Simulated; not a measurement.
# Cu3Gd, PBE: a self-consistent calculation at fixed positions

Program: an electronic-structure code (development build), plane waves with its own PAW datasets. The cell is a known structure type with other elements put in, then strained and with its atoms displaced. It was generated, and needn't be a real material.

## Input

Lengths are in Å, energies in eV and positions fractional. Keys for the starting density, mixing and convergence are left out.

```yaml
crystal:
  lattice:
    - [-0.038818, 3.170314, 3.158001]
    - [3.156423, -0.023785, 3.142969]
    - [3.119894, 3.118752, 0.012744]
  atoms:
    - { symbol: Cu, position: [0.242206, 0.277839, 0.231496] }
    - { symbol: Cu, position: [0.740656, 0.721362, 0.729026] }
    - { symbol: Gd, position: [0.572123, 0.513886, 0.427461] }
    - { symbol: Cu, position: [0.952227, 0.018092, 0.987417] }
kpoints:
  mp_grid: { grid: [5, 5, 5], shift: [0.5, 0.5, 0.0] }
magnetization:
  spin_polarized: false
scf:
  occupations: { method: fermi_dirac }
  lower_state_search: "off"
hamiltonian:
  pseudopotentials: { kind: paw }
  xc: pbe
basis:
  ecutwfc: 420
```

## Result

- Free energy: -29200.0321 eV per cell, -7300.0080 eV per atom (its zero depends on the PAW datasets)
- Energy extrapolated to zero smearing: -29199.6110 eV per cell
- Valence electrons: 75
- k-points at the start of the run: 63
- Spin: not polarised

Electrons near each atom are the smooth valence density's integral over a sphere (radii in Å: Cu 1.40, Gd 1.40). The spheres may overlap, only waves up to 11 Å⁻¹ are summed, and the values aren't ionic charges.

| Atom | Electrons |
|---|---|
| Cu 1 | 18.64 |
| Cu 2 | 18.69 |
| Gd 3 | 16.11 |
| Cu 4 | 18.54 |

Long-wave Fourier components of the smooth valence density, as its integral over the cell times exp(-iG·r), in electrons:

| h k l | d, Å | Re | Im |
|---|---|---|---|
| 1 0 0 | 3.681 | 3.90 | 10.1 |
| 0 1 0 | 3.657 | -2.10 | -0.74 |
| 1 1 1 | 3.621 | 8.90 | 6.23 |
| 0 0 1 | 3.602 | 4.52 | -4.13 |
| 0 1 1 | 3.157 | -3.92 | -0.26 |
| 1 0 1 | 3.156 | -4.51 | 0.27 |
| 1 1 0 | 3.144 | -5.20 | -4.53 |
| 1 -1 0 | 2.259 | 43.0 | 3.43 |
| 2 1 1 | 2.237 | 40.5 | 8.27 |
| 1 0 -1 | 2.228 | 41.2 | -5.07 |
| 1 2 1 | 2.227 | 42.2 | 4.71 |
| 0 1 -1 | 2.217 | 42.5 | -9.21 |
| 1 1 2 | 2.206 | 41.4 | 14.0 |
| 2 0 1 | 1.920 | 3.34 | 9.67 |

This state isn't known to be the ground state.
